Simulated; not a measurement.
# Fe2CoV, LDA: a self-consistent calculation at fixed positions

Program: an electronic-structure code (development build), plane waves with its own PAW datasets. The cell is a known structure type with other elements put in, at an estimated volume, with no exact symmetry. It was generated, and needn't be a real material.

## Input

Lengths are in Å, energies in eV and positions fractional. Keys for the starting density, mixing and convergence are left out.

```yaml
crystal:
  lattice:
    - [-0.05008575, 2.86261266, 2.93061982]
    - [2.90534428, -0.01523119, 2.92531352]
    - [2.80196274, 2.89043172, 0.04312863]
  atoms:
    - { symbol: Fe, position: [0.988113767, 0.992233533, 0.019603795], spin: 3.88, spin_axis: [-0.03736, -0.58753, 0.80834] }
    - { symbol: Fe, position: [0.246807576, 0.216476452, 0.276798633], spin: 3.88, spin_axis: [0.53566, -0.84443, -0.00192] }
    - { symbol: Co, position: [0.490537663, 0.501037507, 0.497486667], spin: 2.91, spin_axis: [-0.18856, -0.97957, -0.0699] }
    - { symbol: V, position: [0.740787792, 0.736040744, 0.745199741] }
kpoints:
  mp_grid: { grid: [5, 5, 6], shift: [0.0, 0.0, 0.5] }
magnetization:
  noncollinear: true
  spin_orbit: false
scf:
  occupations: { method: fermi_dirac, width: 0.0459 }
hamiltonian:
  pseudopotentials: { kind: paw }
  xc: lda
basis:
  ecutwfc: 420
```

## Result

The moments were held by a constraint that the input above leaves out: spin_locking {"lock_directions": true}.

- Free energy: -16762.8222 eV per cell, -4190.7056 eV per atom (its zero depends on the PAW datasets)
- Energy extrapolated to zero smearing: -16762.8033 eV per cell
- Valence electrons: 62
- k-points at the start of the run: 150
- Spin: spinor wavefunctions
- Total spin moment of the cell: about (1.3, -3.9, 0.8) μB

Electrons near each atom are the smooth valence density's integral over a sphere (radii in Å: Fe 1.40, Co 1.39, V 1.40). The spheres may overlap, only waves up to 11 Å⁻¹ are summed, and the values aren't ionic charges. The spin moments are the program's own, under a smooth weight round each atom that overlaps its neighbours', so an atom can show some of a neighbour's spin and they needn't add up to the total.

| Atom | Electrons | Spin moment (x, y, z), μB |
|---|---|---|
| Fe 1 | 15.97 | -0.03, -0.92, 1.22 |
| Fe 2 | 15.88 | 1.28, -2.03, 0.00 |
| Co 3 | 16.93 | -0.17, -1.06, -0.09 |
| V 4 | 12.46 | 0.16, 0.14, -0.34 |

Long-wave Fourier components of the smooth valence density, as its integral over the cell times exp(-iG·r), in electrons:

| h k l | d, Å | Re | Im |
|---|---|---|---|
| 0 1 0 | 3.381 | 0.62 | -2.21 |
| 1 0 0 | 3.347 | -1.42 | -3.03 |
| 1 1 1 | 3.328 | -0.28 | 2.34 |
| 0 0 1 | 3.291 | -3.52 | -4.66 |
| 1 1 0 | 2.906 | 4.58 | -1.72 |
| 1 0 1 | 2.884 | 4.40 | 1.33 |
| 0 1 1 | 2.878 | 4.32 | -2.16 |
| 1 -1 0 | 2.062 | 32.6 | -0.93 |
| 1 2 1 | 2.061 | 32.2 | 4.86 |
| 2 1 1 | 2.048 | 32.3 | 3.93 |
| 0 1 -1 | 2.046 | 31.8 | 4.73 |
| 1 0 -1 | 2.029 | 31.9 | 3.83 |
| 1 1 2 | 2.013 | 31.7 | 0.05 |
| 1 2 0 | 1.761 | -3.27 | 2.80 |
